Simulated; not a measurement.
# Si4Sn4Ir4, r2SCAN: a self-consistent calculation at fixed positions

Program: an electronic-structure code (development build), plane waves with its own PAW datasets. The cell is a known structure type with other elements put in, at an estimated volume. It was generated, and needn't be a real material.

## Input

Lengths are in Å, energies in eV and positions fractional. Keys for the starting density, mixing and convergence are left out.

```yaml
crystal:
  lattice:
    - [6.753432, 0.0, 0.0]
    - [0.0, 3.996433, 0.0]
    - [0.0, 0.0, 7.663656]
  atoms:
    - { symbol: Si, position: [0.7296, 0.25, 0.3745] }
    - { symbol: Si, position: [0.7704, 0.75, 0.8745] }
    - { symbol: Si, position: [0.2296, 0.25, 0.1255] }
    - { symbol: Si, position: [0.2704, 0.75, 0.6255] }
    - { symbol: Sn, position: [0.976, 0.25, 0.6723] }
    - { symbol: Sn, position: [0.524, 0.75, 0.1723] }
    - { symbol: Sn, position: [0.476, 0.25, 0.8277] }
    - { symbol: Sn, position: [0.024, 0.75, 0.3277] }
    - { symbol: Ir, position: [0.35432, 0.25, 0.43691] }
    - { symbol: Ir, position: [0.14568, 0.75, 0.93691] }
    - { symbol: Ir, position: [0.85432, 0.25, 0.06309] }
    - { symbol: Ir, position: [0.64568, 0.75, 0.56309] }
kpoints:
  mp_grid: { grid: [3, 5, 3], shift: [0.5, 0.0, 0.5] }
magnetization:
  spin_polarized: false
scf:
  occupations: { method: fermi_dirac }
  lower_state_search: "off"
hamiltonian:
  pseudopotentials: { kind: paw }
  xc: r2scan
basis:
  ecutwfc: 500
```

## Result

- Free energy: -74505.2582 eV per cell, -6208.7715 eV per atom (its zero depends on the PAW datasets)
- Energy extrapolated to zero smearing: -74505.1713 eV per cell
- Valence electrons: 140
- k-points at the start of the run: 12
- Spin: not polarised

Electrons near each atom are the smooth valence density's integral over a sphere (radii in Å: Si 1.40, Sn 1.40, Ir 1.40). The spheres may overlap, only waves up to 11 Å⁻¹ are summed, and the values aren't ionic charges.

| Atom | Electrons |
|---|---|
| Si 1 | 3.59 |
| Si 2 | 3.59 |
| Si 3 | 3.59 |
| Si 4 | 3.59 |
| Sn 5 | 12.28 |
| Sn 6 | 12.28 |
| Sn 7 | 12.28 |
| Sn 8 | 12.28 |
| Ir 9 | 16.07 |
| Ir 10 | 16.07 |
| Ir 11 | 16.07 |
| Ir 12 | 16.07 |

Long-wave Fourier components of the smooth valence density, as its integral over the cell times exp(-iG·r), in electrons:

| h k l | d, Å | Re | Im |
|---|---|---|---|
| 1 0 1 | 5.067 | 11.6 | 0.00 |
| 1 0 -1 | 5.067 | 11.6 | 0.00 |
| 0 0 2 | 3.832 | 12.3 | 0.00 |
| 0 1 1 | 3.544 | 10.4 | 0.00 |
| 0 1 -1 | 3.544 | -10.4 | 0.00 |
| 2 0 0 | 3.377 | 17.1 | 0.00 |
| 1 0 2 | 3.333 | 23.9 | 0.00 |
| 1 0 -2 | 3.333 | -23.9 | 0.00 |
| 1 1 1 | 3.138 | 24.8 | 0.00 |
| 1 1 -1 | 3.138 | 24.8 | 0.00 |
| 1 -1 1 | 3.138 | -24.8 | 0.00 |
| 1 -1 -1 | 3.138 | -24.8 | 0.00 |
| 2 0 1 | 3.090 | 5.81 | 0.00 |
| 2 0 -1 | 3.090 | -5.81 | 0.00 |

This state isn't known to be the ground state.
